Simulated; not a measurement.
# Te2Li4, PBE: a self-consistent calculation at fixed positions

Program: an electronic-structure code (development build), plane waves with its own PAW datasets. The cell is strained, with displaced atoms. It was generated, and needn't be a real material.

## Input

Lengths are in Å, energies in eV and positions fractional. Keys for the starting density, mixing and convergence are left out.

```yaml
crystal:
  lattice:
    - [-3.218061, 6.420984, 3.226314]
    - [3.208147, 0.00492, 3.20656]
    - [3.219934, 3.214862, -0.006868]
  atoms:
    - { symbol: Te, position: [0.022781, 0.978894, 0.988991] }
    - { symbol: Te, position: [0.502173, 0.490864, 0.998077] }
    - { symbol: Li, position: [0.135169, 0.361953, 0.267989] }
    - { symbol: Li, position: [0.591899, 0.844787, 0.268995] }
    - { symbol: Li, position: [0.382164, 0.141704, 0.736408] }
    - { symbol: Li, position: [0.881894, 0.620556, 0.764932] }
kpoints:
  mp_grid: { grid: [3, 5, 5], shift: [0.5, 0.0, 0.5] }
magnetization:
  spin_polarized: false
scf:
  occupations: { method: fermi_dirac }
  lower_state_search: "off"
hamiltonian:
  pseudopotentials: { kind: paw }
  xc: pbe
basis:
  ecutwfc: 420
```

## Result

- Free energy: -14784.7528 eV per cell, -2464.1255 eV per atom (its zero depends on the PAW datasets)
- Energy extrapolated to zero smearing: -14784.7528 eV per cell
- Valence electrons: 44
- k-points at the start of the run: 38
- Spin: not polarised

Electrons near each atom are the smooth valence density's integral over a sphere (radii in Å: Te 1.40, Li 1.40). The spheres may overlap, only waves up to 11 Å⁻¹ are summed, and the values aren't ionic charges.

| Atom | Electrons |
|---|---|
| Te 1 | 14.26 |
| Te 2 | 14.29 |
| Li 3 | 2.74 |
| Li 4 | 2.68 |
| Li 5 | 2.75 |
| Li 6 | 2.62 |

Long-wave Fourier components of the smooth valence density, as the integral over the cell of the density times exp(-iG·r), in electrons:

| h k l | d, Å | Re | Im |
|---|---|---|---|
| 1 0 0 | 7.433 | -0.58 | -2.44 |
| 1 0 1 | 3.877 | -0.13 | -0.18 |
| 0 1 1 | 3.876 | -0.13 | 1.76 |
| 0 1 0 | 3.870 | -0.46 | 0.79 |
| 0 0 1 | 3.719 | 21.8 | 0.93 |
| 2 0 0 | 3.716 | 22.8 | -3.29 |
| 1 1 1 | 3.709 | 21.5 | 1.21 |
| 1 -1 0 | 3.701 | 22.0 | -3.84 |
| 1 -1 -1 | 3.216 | 11.8 | -4.43 |
| 1 1 0 | 3.215 | 12.6 | -0.13 |
| 2 0 1 | 3.211 | 12.3 | -2.06 |
| 1 0 -1 | 2.959 | 0.43 | -1.79 |
| 2 1 1 | 2.949 | 0.84 | -1.89 |
| 2 -1 0 | 2.944 | -0.41 | -3.69 |

This state isn't known to be the ground state.
